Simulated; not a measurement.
# Ca2Co4O8, PBE +U: a self-consistent calculation at fixed positions

Program: an electronic-structure code (development build), plane waves with its own PAW datasets. The cell is a known structure type with other elements put in, at an estimated volume. It was generated, and needn't be a real material.

## Input

Lengths are in Å, energies in eV and positions fractional. Keys for the starting density, mixing and convergence are left out.

```yaml
crystal:
  lattice:
    - [0.0, 4.30064607, 4.30064607]
    - [4.30064607, 0.0, 4.30064607]
    - [4.30064607, 4.30064607, 0.0]
  atoms:
    - { symbol: Ca, position: [0.125, 0.125, 0.125] }
    - { symbol: Ca, position: [0.875, 0.875, 0.875] }
    - { symbol: Co, position: [0.5, 0.5, 0.5] }
    - { symbol: Co, position: [0.0, 0.5, 0.5] }
    - { symbol: Co, position: [0.5, 0.5, 0.0] }
    - { symbol: Co, position: [0.5, 0.0, 0.5] }
    - { symbol: O, position: [0.2644, 0.2644, 0.2644] }
    - { symbol: O, position: [0.2932, 0.7356, 0.7356] }
    - { symbol: O, position: [0.2644, 0.2644, 0.7068] }
    - { symbol: O, position: [0.7356, 0.2932, 0.7356] }
    - { symbol: O, position: [0.7068, 0.2644, 0.2644] }
    - { symbol: O, position: [0.7356, 0.7356, 0.7356] }
    - { symbol: O, position: [0.2644, 0.7068, 0.2644] }
    - { symbol: O, position: [0.7356, 0.7356, 0.2932] }
kpoints:
  mp_grid: { grid: [4, 4, 4], shift: [0.0, 0.0, 0.0] }
magnetization:
  spin_polarized: true
scf:
  occupations: { method: fermi_dirac }
hamiltonian:
  pseudopotentials: { kind: paw }
  xc: pbe
  hubbard:
    projectors: all-electron-ortho-atomic
    sites: [{ species: Co, l: d, u_eff: 1.73 }]
basis:
  ecutwfc: 420
```

## Result

- Free energy: -28674.7291 eV per cell, -2048.1949 eV per atom (its zero depends on the PAW datasets)
- Energy extrapolated to zero smearing: -28674.7287 eV per cell
- Valence electrons: 136
- k-points at the start of the run: 8
- Spin: collinear, with every site's spin moment under 0.01 μB

Electrons near each atom are the smooth valence density's integral over a sphere (radii in Å: Ca 1.40, Co 1.39, O 0.95). The spheres may overlap, only waves up to 11 Å⁻¹ are summed, and the values aren't ionic charges.

| Atom | Electrons |
|---|---|
| Ca 1 | 9.20 |
| Ca 2 | 9.20 |
| Co 3 | 16.94 |
| Co 4 | 16.94 |
| Co 5 | 16.94 |
| Co 6 | 16.94 |
| O 7 | 5.66 |
| O 8 | 5.66 |
| O 9 | 5.66 |
| O 10 | 5.66 |
| O 11 | 5.66 |
| O 12 | 5.66 |
| O 13 | 5.66 |
| O 14 | 5.66 |

Long-wave Fourier components of the smooth valence density, as its integral over the cell times exp(-iG·r), in electrons:

| h k l | d, Å | Re | Im |
|---|---|---|---|
| 0 0 1 | 4.966 | -24.7 | 0.00 |
| 0 1 0 | 4.966 | -24.7 | 0.00 |
| 1 0 0 | 4.966 | -24.7 | 0.00 |
| 1 1 1 | 4.966 | 24.7 | 0.00 |
| 1 2 1 | 3.041 | -12.7 | 0.00 |
| 2 1 1 | 3.041 | -12.7 | 0.00 |
| 0 1 -1 | 3.041 | 12.7 | 0.00 |
| 1 0 -1 | 3.041 | 12.7 | 0.00 |
| 1 1 2 | 3.041 | -12.7 | 0.00 |
| 1 -1 0 | 3.041 | 12.7 | 0.00 |
| 0 1 2 | 2.593 | -28.7 | 0.00 |
| 0 2 1 | 2.593 | -28.7 | 0.00 |
| 1 0 2 | 2.593 | -28.7 | 0.00 |
| 1 1 -1 | 2.593 | 28.7 | 0.00 |

This state isn't known to be the ground state.
